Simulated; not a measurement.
# RbPrO4Bi2, PBE: a self-consistent calculation at fixed positions

Program: an electronic-structure code (development build), plane waves with its own PAW datasets. The cell is a known structure type with other elements put in, then strained and with its atoms displaced. It was generated, and needn't be a real material.

## Input

Lengths are in Å, energies in eV and positions fractional. Keys for the starting density, mixing and convergence are left out.

```yaml
crystal:
  lattice:
    - [3.925513, 0.034275, 0.0504]
    - [0.034275, 3.874001, 0.000815]
    - [0.124002, 0.002006, 9.495179]
  atoms:
    - { symbol: Rb, position: [0.00331, 0.994277, 0.497565] }
    - { symbol: Pr, position: [0.001016, 0.003075, 0.001012] }
    - { symbol: O, position: [0.495663, 0.006875, 0.859373] }
    - { symbol: O, position: [0.000881, 0.496885, 0.860568] }
    - { symbol: O, position: [0.504771, 0.001105, 0.142365] }
    - { symbol: O, position: [0.999331, 0.497499, 0.130068] }
    - { symbol: Bi, position: [0.496205, 0.514473, 0.743112] }
    - { symbol: Bi, position: [0.502191, 0.503792, 0.256305] }
kpoints:
  mp_grid: { grid: [5, 5, 2], shift: [0.0, 0.0, 0.0] }
magnetization:
  spin_polarized: false
scf:
  occupations: { method: fermi_dirac }
  lower_state_search: "off"
hamiltonian:
  pseudopotentials: { kind: paw }
  xc: pbe
basis:
  ecutwfc: 420
```

## Result

- Free energy: -37265.5190 eV per cell, -4658.1899 eV per atom (its zero depends on the PAW datasets)
- Energy extrapolated to zero smearing: -37265.2760 eV per cell
- Valence electrons: 76
- k-points at the start of the run: 26
- Spin: not polarised

Electrons near each atom are the smooth valence density's integral over a sphere (radii in Å: Rb 1.40, Pr 1.40, O 0.95, Bi 1.40). The spheres may overlap, only waves up to 11 Å⁻¹ are summed, and the values aren't ionic charges.

| Atom | Electrons |
|---|---|
| Rb 1 | 7.53 |
| Pr 2 | 10.63 |
| O 3 | 5.70 |
| O 4 | 5.69 |
| O 5 | 5.71 |
| O 6 | 5.70 |
| Bi 7 | 12.86 |
| Bi 8 | 12.85 |

Long-wave Fourier components of the smooth valence density, as its integral over the cell times exp(-iG·r), in electrons:

| h k l | d, Å | Re | Im |
|---|---|---|---|
| 0 0 1 | 9.493 | 17.6 | -0.02 |
| 0 0 2 | 4.746 | -10.5 | -0.04 |
| 1 0 0 | 3.924 | -6.67 | -0.25 |
| 0 1 0 | 3.874 | -6.69 | 0.73 |
| 1 0 1 | 3.660 | 3.89 | 0.15 |
| 1 0 -1 | 3.594 | 2.64 | -0.02 |
| 0 1 1 | 3.587 | 2.14 | -0.93 |
| 0 1 -1 | 3.586 | 3.06 | -0.35 |
| 0 0 3 | 3.164 | -12.1 | -0.85 |
| 1 0 2 | 3.063 | 27.0 | 0.01 |
| 0 1 2 | 3.001 | 24.9 | -0.61 |
| 0 1 -2 | 3.001 | 24.4 | -0.96 |
| 1 0 -2 | 2.987 | 25.8 | -0.09 |
| 1 1 0 | 2.781 | 6.00 | -0.75 |

This state isn't known to be the ground state.
